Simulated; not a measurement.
# Ce4I4Br4, r2SCAN +U: a self-consistent calculation at fixed positions

Program: an electronic-structure code (development build), plane waves with its own PAW datasets. The cell is a known structure type with other elements put in, at an estimated volume. It was generated, and needn't be a real material.

## Input

Lengths are in Å, energies in eV and positions fractional. Keys for the starting density, mixing and convergence are left out.

```yaml
crystal:
  lattice:
    - [8.292068, 0.0, 0.0]
    - [0.0, 4.694973, 0.0]
    - [0.0, 0.0, 9.705096]
  atoms:
    - { symbol: Ce, position: [0.72653, 0.75, 0.37198] }
    - { symbol: Ce, position: [0.77347, 0.25, 0.87198] }
    - { symbol: Ce, position: [0.22653, 0.75, 0.12802] }
    - { symbol: Ce, position: [0.27347, 0.25, 0.62802] }
    - { symbol: I, position: [0.02693, 0.25, 0.33271] }
    - { symbol: I, position: [0.47307, 0.75, 0.83271] }
    - { symbol: I, position: [0.52693, 0.25, 0.16729] }
    - { symbol: I, position: [0.97307, 0.75, 0.66729] }
    - { symbol: Br, position: [0.6442, 0.25, 0.5642] }
    - { symbol: Br, position: [0.8558, 0.75, 0.0642] }
    - { symbol: Br, position: [0.1442, 0.25, 0.9358] }
    - { symbol: Br, position: [0.3558, 0.75, 0.4358] }
kpoints:
  mp_grid: { grid: [2, 4, 2], shift: [0.5, 0.5, 0.5] }
magnetization:
  spin_polarized: false
scf:
  occupations: { method: fermi_dirac }
hamiltonian:
  pseudopotentials: { kind: paw }
  xc: r2scan
  hubbard:
    projectors: all-electron-ortho-atomic
    sites: [{ species: Ce, l: f, u_eff: 6.68 }]
basis:
  ecutwfc: 500
```

## Result

- Free energy: -67653.7464 eV per cell, -5637.8122 eV per atom (its zero depends on the PAW datasets)
- Energy extrapolated to zero smearing: -67653.6298 eV per cell
- Valence electrons: 144
- k-points at the start of the run: 2
- Spin: not polarised

Electrons near each atom are the smooth valence density's integral over a sphere (radii in Å: Ce 1.40, I 1.40, Br 1.40). The spheres may overlap, only waves up to 11 Å⁻¹ are summed, and the values aren't ionic charges.

| Atom | Electrons |
|---|---|
| Ce 1 | 9.43 |
| Ce 2 | 9.43 |
| Ce 3 | 9.43 |
| Ce 4 | 9.43 |
| I 5 | 15.18 |
| I 6 | 15.18 |
| I 7 | 15.18 |
| I 8 | 15.18 |
| Br 9 | 6.21 |
| Br 10 | 6.21 |
| Br 11 | 6.21 |
| Br 12 | 6.21 |

Eigenvalues of the Hubbard occupation matrices (for one spin):

- Ce 1 4f: 0.00 0.00 0.00 0.00 0.00 0.00 0.89
- Ce 2 4f: 0.00 0.00 0.00 0.00 0.00 0.00 0.89
- Ce 3 4f: 0.00 0.00 0.00 0.00 0.00 0.00 0.89
- Ce 4 4f: 0.00 0.00 0.00 0.00 0.00 0.00 0.89

Long-wave Fourier components of the smooth valence density, as its integral over the cell times exp(-iG·r), in electrons:

| h k l | d, Å | Re | Im |
|---|---|---|---|
| 1 0 1 | 6.304 | -12.3 | 0.00 |
| 1 0 -1 | 6.304 | -12.3 | 0.00 |
| 0 0 2 | 4.853 | -15.0 | 0.00 |
| 0 1 1 | 4.226 | -16.8 | 0.00 |
| 0 1 -1 | 4.226 | 16.8 | 0.00 |
| 1 0 2 | 4.188 | -10.5 | 0.00 |
| 1 0 -2 | 4.188 | 10.5 | 0.00 |
| 2 0 0 | 4.146 | 16.8 | 0.00 |
| 2 0 1 | 3.813 | -13.1 | 0.00 |
| 2 0 -1 | 3.813 | 13.1 | 0.00 |
| 1 1 1 | 3.765 | 9.79 | 0.00 |
| 1 1 -1 | 3.765 | 9.79 | 0.00 |
| 1 -1 1 | 3.765 | -9.79 | 0.00 |
| 1 -1 -1 | 3.765 | -9.79 | 0.00 |

A later search on this cell and these settings reached a state 5.6 meV per atom lower, so the state above isn't the ground state.
